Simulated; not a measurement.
# HfSi12, PBE: a self-consistent calculation at fixed positions

Program: an electronic-structure code (development build), plane waves with its own PAW datasets. The cell is a known structure type with other elements put in, at an estimated volume. It was generated, and needn't be a real material.

## Input

Lengths are in Å, energies in eV and positions fractional. Keys for the starting density, mixing and convergence are left out.

```yaml
crystal:
  lattice:
    - [0.0, 4.770483, 4.770483]
    - [4.770483, 0.0, 4.770483]
    - [4.770483, 4.770483, 0.0]
  atoms:
    - { symbol: Hf, position: [0.0, 0.0, 0.0] }
    - { symbol: Si, position: [0.837, 0.5, 0.5] }
    - { symbol: Si, position: [0.837, 0.5, 0.163] }
    - { symbol: Si, position: [0.5, 0.837, 0.163] }
    - { symbol: Si, position: [0.5, 0.837, 0.5] }
    - { symbol: Si, position: [0.163, 0.5, 0.5] }
    - { symbol: Si, position: [0.5, 0.163, 0.5] }
    - { symbol: Si, position: [0.5, 0.163, 0.837] }
    - { symbol: Si, position: [0.163, 0.5, 0.837] }
    - { symbol: Si, position: [0.163, 0.837, 0.5] }
    - { symbol: Si, position: [0.5, 0.5, 0.837] }
    - { symbol: Si, position: [0.5, 0.5, 0.163] }
    - { symbol: Si, position: [0.837, 0.163, 0.5] }
kpoints:
  mp_grid: { grid: [3, 3, 3], shift: [0.0, 0.0, 0.0] }
magnetization:
  spin_polarized: false
scf:
  occupations: { method: tetrahedron }
  lower_state_search: "off"
hamiltonian:
  pseudopotentials: { kind: paw }
  xc: pbe
basis:
  ecutwfc: 420
```

## Result

- Free energy: -23338.2286 eV per cell, -1795.2484 eV per atom (its zero depends on the PAW datasets)
- Valence electrons: 74
- k-points at the start of the run: 4
- Spin: not polarised

Electrons near each atom are the smooth valence density's integral over a sphere (radii in Å: Hf 1.40, Si 1.40). The spheres may overlap, only waves up to 11 Å⁻¹ are summed, and the values aren't ionic charges.

| Atom | Electrons |
|---|---|
| Hf 1 | 23.44 |
| Si 2 | 4.05 |
| Si 3 | 4.05 |
| Si 4 | 4.05 |
| Si 5 | 4.05 |
| Si 6 | 4.05 |
| Si 7 | 4.05 |
| Si 8 | 4.05 |
| Si 9 | 4.05 |
| Si 10 | 4.05 |
| Si 11 | 4.05 |
| Si 12 | 4.05 |
| Si 13 | 4.05 |

Long-wave Fourier components of the smooth valence density, as its integral over the cell times exp(-iG·r), in electrons:

| h k l | d, Å | Re | Im |
|---|---|---|---|
| 0 0 1 | 5.508 | 14.5 | 0.00 |
| 0 1 0 | 5.508 | 14.5 | 0.00 |
| 1 0 0 | 5.508 | 14.5 | 0.00 |
| 1 1 1 | 5.508 | 14.5 | 0.00 |
| 0 1 1 | 4.771 | 21.1 | 0.00 |
| 1 0 1 | 4.771 | 21.1 | 0.00 |
| 1 1 0 | 4.771 | 21.1 | 0.00 |
| 1 2 1 | 3.373 | 13.9 | 0.00 |
| 2 1 1 | 3.373 | 13.9 | 0.00 |
| 0 1 -1 | 3.373 | 13.9 | 0.00 |
| 1 0 -1 | 3.373 | 13.9 | 0.00 |
| 1 1 2 | 3.373 | 13.9 | 0.00 |
| 1 -1 0 | 3.373 | 13.9 | 0.00 |
| 0 1 2 | 2.877 | 19.6 | 0.00 |

This state isn't known to be the ground state.
